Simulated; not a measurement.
# KCrF6Cs2, r2SCAN: a self-consistent calculation at fixed positions

Program: an electronic-structure code (development build), plane waves with its own PAW datasets. The cell matches entry 1532263 of the Crystallography Open Database, at 1.018 times its volume per atom.

## Input

Lengths are in Å, energies in eV and positions fractional. Keys for the starting density, mixing and convergence are left out.

```yaml
crystal:
  lattice:
    - [0.0, 4.52902764, 4.52902764]
    - [4.52902764, 0.0, 4.52902764]
    - [4.52902764, 4.52902764, 0.0]
  atoms:
    - { symbol: K, position: [0.5, 0.5, 0.5] }
    - { symbol: Cr, position: [0.0, 0.0, 0.0], spin: 3.0 }
    - { symbol: F, position: [0.785, 0.215, 0.215] }
    - { symbol: F, position: [0.215, 0.785, 0.215] }
    - { symbol: F, position: [0.215, 0.785, 0.785] }
    - { symbol: F, position: [0.785, 0.215, 0.785] }
    - { symbol: F, position: [0.215, 0.215, 0.785] }
    - { symbol: F, position: [0.785, 0.785, 0.215] }
    - { symbol: Cs, position: [0.25, 0.25, 0.25] }
    - { symbol: Cs, position: [0.75, 0.75, 0.75] }
kpoints:
  mp_grid: { grid: [4, 4, 4], shift: [0.0, 0.0, 0.0] }
magnetization:
  spin_polarized: true
scf:
  occupations: { method: methfessel_paxton, width: 0.0117 }
hamiltonian:
  pseudopotentials: { kind: paw }
  xc: r2scan
basis:
  ecutwfc: 500
```

## Result

- Free energy: -21169.8599 eV per cell, -2116.9860 eV per atom (its zero depends on the PAW datasets)
- Energy extrapolated to zero smearing: -21169.8599 eV per cell
- Valence electrons: 83
- k-points at the start of the run: 8
- Spin: collinear
- Total spin moment of the cell: about 3.0 μB

Electrons near each atom are the smooth valence density's integral over a sphere (radii in Å: K 1.40, Cr 1.40, F 0.96, Cs 1.40). The spheres may overlap, only waves up to 11 Å⁻¹ are summed, and the values aren't ionic charges. The spin moments are the program's own, from other spheres that don't overlap.

| Atom | Electrons | Spin moment, μB |
|---|---|---|
| K 1 | 7.88 | 0.00 |
| Cr 2 | 13.94 | 2.43 |
| F 3 | 6.74 | 0.01 |
| F 4 | 6.74 | 0.01 |
| F 5 | 6.74 | 0.01 |
| F 6 | 6.74 | 0.01 |
| F 7 | 6.74 | 0.01 |
| F 8 | 6.74 | 0.01 |
| Cs 9 | 6.69 | 0.00 |
| Cs 10 | 6.69 | 0.00 |

Long-wave Fourier components of the smooth valence density, as its integral over the cell times exp(-iG·r), in electrons:

| h k l | d, Å | Re | Im |
|---|---|---|---|
| 0 0 1 | 5.230 | 13.3 | 0.00 |
| 0 1 0 | 5.230 | 13.3 | 0.00 |
| 1 0 0 | 5.230 | 13.3 | 0.00 |
| 1 1 1 | 5.230 | 13.3 | 0.00 |
| 0 1 1 | 4.529 | 21.3 | 0.00 |
| 1 0 1 | 4.529 | 21.3 | 0.00 |
| 1 1 0 | 4.529 | 21.3 | 0.00 |
| 0 1 -1 | 3.203 | 12.4 | 0.00 |
| 1 0 -1 | 3.203 | 12.4 | 0.00 |
| 1 1 2 | 3.203 | 12.4 | 0.00 |
| 1 -1 0 | 3.203 | 12.4 | 0.00 |
| 1 2 1 | 3.203 | 12.4 | 0.00 |
| 2 1 1 | 3.203 | 12.4 | 0.00 |
| 0 1 2 | 2.731 | 2.15 | 0.00 |

This state isn't known to be the ground state.
